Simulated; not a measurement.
# Ca3NP, r2SCAN: a self-consistent calculation at fixed positions

Program: an electronic-structure code (development build), plane waves with its own PAW datasets. The cell is strained, with displaced atoms. It was generated, and needn't be a real material.

## Input

Lengths are in Å, energies in eV and positions fractional. Keys for the starting density, mixing and convergence are left out.

```yaml
crystal:
  lattice:
    - [4.761129, -0.1353, 0.024955]
    - [-0.1353, 4.789142, 0.024253]
    - [0.024955, 0.024253, 4.814629]
  atoms:
    - { symbol: Ca, position: [0.997735, 0.504394, 0.517574] }
    - { symbol: Ca, position: [0.501855, 0.989491, 0.490025] }
    - { symbol: Ca, position: [0.514732, 0.526059, 0.108306] }
    - { symbol: "N", position: [0.504051, 0.524866, 0.507972] }
    - { symbol: P, position: [0.971872, 0.987553, 0.017193] }
kpoints:
  mp_grid: { grid: [4, 4, 4], shift: [0.0, 0.5, 0.5] }
magnetization:
  spin_polarized: false
scf:
  occupations: { method: fermi_dirac }
  lower_state_search: "off"
hamiltonian:
  pseudopotentials: { kind: paw }
  xc: r2scan
basis:
  ecutwfc: 500
```

## Result

- Free energy: -6613.5209 eV per cell, -1322.7042 eV per atom (its zero depends on the PAW datasets)
- Energy extrapolated to zero smearing: -6613.5209 eV per cell
- Valence electrons: 40
- k-points at the start of the run: 32
- Spin: not polarised

Electrons near each atom are the smooth valence density's integral over a sphere (radii in Å: Ca 1.40, N 1.02, P 1.39). The spheres may overlap, only waves up to 11 Å⁻¹ are summed, and the values aren't ionic charges.

| Atom | Electrons |
|---|---|
| Ca 1 | 8.52 |
| Ca 2 | 8.57 |
| Ca 3 | 8.95 |
| N 4 | 4.96 |
| P 5 | 4.29 |

Long-wave Fourier components of the smooth valence density, as its integral over the cell times exp(-iG·r), in electrons:

| h k l | d, Å | Re | Im |
|---|---|---|---|
| 0 0 1 | 4.814 | -10.2 | -4.58 |
| 0 1 0 | 4.783 | -8.55 | 2.98 |
| 1 0 0 | 4.755 | -8.72 | 1.66 |
| 1 -1 0 | 3.472 | 0.35 | 1.46 |
| 0 1 1 | 3.411 | 2.18 | 2.09 |
| 1 0 1 | 3.402 | 1.96 | 5.09 |
| 0 1 -1 | 3.375 | 0.87 | -2.53 |
| 1 0 -1 | 3.365 | 1.10 | -3.86 |
| 1 1 0 | 3.281 | -0.18 | -1.93 |
| 1 -1 1 | 2.817 | 13.2 | -3.82 |
| 1 -1 -1 | 2.816 | 12.6 | 3.43 |
| 1 1 1 | 2.730 | 11.5 | -3.28 |
| 1 1 -1 | 2.693 | 12.9 | 3.46 |
| 0 0 2 | 2.407 | 13.6 | -5.18 |

This state isn't known to be the ground state.
